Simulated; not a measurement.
# SeF2Tl2, a composed functional: a self-consistent calculation at fixed positions

Program: an electronic-structure code (development build), plane waves with its own PAW datasets. The cell is a known structure type with other elements put in, then strained and with its atoms displaced. It was generated, and needn't be a real material.

## Input

Lengths are in Å, energies in eV and positions fractional. Keys for the starting density, mixing and convergence are left out.

```yaml
crystal:
  lattice:
    - [1.988504, 3.454451, -0.022868]
    - [-1.955385, 3.43533, -0.004637]
    - [-0.032464, -0.028276, 6.991474]
  atoms:
    - { symbol: Se, position: [0.975063, 0.998325, 0.997516] }
    - { symbol: F, position: [0.369623, 0.3605, 0.60113] }
    - { symbol: F, position: [0.603892, 0.727263, 0.352552] }
    - { symbol: Tl, position: [0.365562, 0.275117, 0.283598] }
    - { symbol: Tl, position: [0.689582, 0.650237, 0.733776] }
kpoints:
  mp_grid: { grid: [5, 5, 3], shift: [0.0, 0.5, 0.5] }
magnetization:
  spin_polarized: false
scf:
  occupations: { method: fermi_dirac }
  lower_state_search: "off"
hamiltonian:
  pseudopotentials: { kind: paw }
  xc: { exchange: rpw86, correlation: pbe }
basis:
  ecutwfc: 420
```

## Result

- Free energy: -30185.2083 eV per cell, -6037.0417 eV per atom (its zero depends on the PAW datasets)
- Energy extrapolated to zero smearing: -30185.1805 eV per cell
- Valence electrons: 56
- k-points at the start of the run: 38
- Spin: not polarised

Electrons near each atom are the smooth valence density's integral over a sphere (radii in Å: Se 1.40, F 0.96, Tl 1.40). The spheres may overlap, only waves up to 11 Å⁻¹ are summed, and the values aren't ionic charges.

| Atom | Electrons |
|---|---|
| Se 1 | 14.92 |
| F 2 | 6.70 |
| F 3 | 6.77 |
| Tl 4 | 11.41 |
| Tl 5 | 11.21 |

Long-wave Fourier components of the smooth valence density, as its integral over the cell times exp(-iG·r), in electrons:

| h k l | d, Å | Re | Im |
|---|---|---|---|
| 0 0 1 | 6.991 | 1.91 | -0.94 |
| 0 0 2 | 3.495 | -3.04 | 1.96 |
| 1 1 0 | 3.445 | -1.14 | 2.12 |
| 1 0 0 | 3.437 | -5.06 | 2.53 |
| 0 1 0 | 3.409 | 1.31 | 0.08 |
| 1 1 -1 | 3.100 | 10.3 | -2.73 |
| 1 0 -1 | 3.099 | 24.7 | -0.02 |
| 1 1 1 | 3.080 | 18.6 | 2.30 |
| 1 0 1 | 3.070 | 11.2 | 6.79 |
| 0 1 1 | 3.069 | 9.45 | -3.19 |
| 0 1 -1 | 3.059 | 20.6 | 5.32 |
| 1 0 -2 | 2.466 | 18.2 | -0.32 |
| 1 1 -2 | 2.463 | 9.75 | 7.01 |
| 0 1 2 | 2.445 | 7.39 | 1.12 |

This state isn't known to be the ground state.
